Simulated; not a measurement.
# Zn4Ag2Au2Li3TbBi2, a composed functional: a self-consistent calculation at fixed positions

Program: an electronic-structure code (development build), plane waves with its own PAW datasets. The cell is a stack of two films. It was generated, and needn't be a real material.

## Input

Lengths are in Å, energies in eV and positions fractional. Keys for the starting density, mixing and convergence are left out.

```yaml
crystal:
  lattice:
    - [6.683436, 0.0309, -0.288966]
    - [0.020597, 4.709882, -0.199519]
    - [-0.388206, -0.402121, 9.197854]
  atoms:
    - { symbol: Zn, position: [0.262861, 0.973481, 0.11064] }
    - { symbol: Zn, position: [0.728361, 0.474577, 0.321178] }
    - { symbol: Zn, position: [0.738793, 0.996689, 0.13256] }
    - { symbol: Zn, position: [0.255763, 0.460334, 0.323361] }
    - { symbol: Ag, position: [0.997951, 0.412105, 0.103561] }
    - { symbol: Ag, position: [0.507213, 0.918679, 0.343866] }
    - { symbol: Au, position: [0.462222, 0.444907, 0.11688] }
    - { symbol: Au, position: [0.994699, 0.905488, 0.324172] }
    - { symbol: Li, position: [0.167598, 0.617301, 0.556331] }
    - { symbol: Li, position: [0.893807, 0.593468, 0.884604] }
    - { symbol: Li, position: [0.018452, 0.065975, 0.719571] }
    - { symbol: Tb, position: [0.552005, 0.062261, 0.713059] }
    - { symbol: Bi, position: [0.773195, 0.597406, 0.580615] }
    - { symbol: Bi, position: [0.269669, 0.573543, 0.8849] }
kpoints:
  mp_grid: { grid: [3, 4, 2], shift: [0.0, 0.5, 0.5] }
magnetization:
  spin_polarized: false
scf:
  occupations: { method: fermi_dirac }
  lower_state_search: standard
hamiltonian:
  pseudopotentials: { kind: paw }
  xc: { exchange: r2scan, correlation: pbesol }
basis:
  ecutwfc: 500
```

## Result

- Free energy: -90332.8263 eV per cell, -6452.3447 eV per atom (its zero depends on the PAW datasets)
- Energy extrapolated to zero smearing: -90332.7004 eV per cell
- Valence electrons: 182
- k-points at the start of the run: 12
- Spin: not polarised

Electrons near each atom are the smooth valence density's integral over a sphere (radii in Å: Zn 1.40, Ag 1.40, Au 1.40, Li 1.40, Tb 1.40, Bi 1.40). The spheres may overlap, only waves up to 11 Å⁻¹ are summed, and the values aren't ionic charges.

| Atom | Electrons |
|---|---|
| Zn 1 | 11.27 |
| Zn 2 | 11.55 |
| Zn 3 | 11.29 |
| Zn 4 | 11.36 |
| Ag 5 | 18.17 |
| Ag 6 | 18.14 |
| Au 7 | 18.14 |
| Au 8 | 17.89 |
| Li 9 | 2.74 |
| Li 10 | 2.92 |
| Li 11 | 2.53 |
| Tb 12 | 16.73 |
| Bi 13 | 13.17 |
| Bi 14 | 13.12 |

Long-wave Fourier components of the smooth valence density, as its integral over the cell times exp(-iG·r), in electrons:

| h k l | d, Å | Re | Im |
|---|---|---|---|
| 0 0 1 | 9.148 | 9.17 | -51.8 |
| 1 0 0 | 6.665 | -12.6 | 1.89 |
| 1 0 -1 | 5.619 | 6.78 | -13.7 |
| 1 0 1 | 5.182 | 0.61 | -29.1 |
| 0 1 0 | 4.697 | -8.21 | 8.37 |
| 0 0 2 | 4.574 | -26.9 | -12.6 |
| 0 1 -1 | 4.331 | -15.7 | -17.3 |
| 0 1 1 | 4.040 | -11.7 | -14.0 |
| 1 0 -2 | 3.930 | -2.35 | -5.36 |
| 1 1 0 | 3.846 | -13.1 | 12.6 |
| 1 -1 0 | 3.833 | -12.5 | 5.10 |
| 1 1 -1 | 3.706 | 17.3 | 15.9 |
| 1 0 2 | 3.630 | 25.0 | -3.66 |
| 1 -1 1 | 3.562 | -0.01 | 1.17 |

This state isn't known to be the ground state.
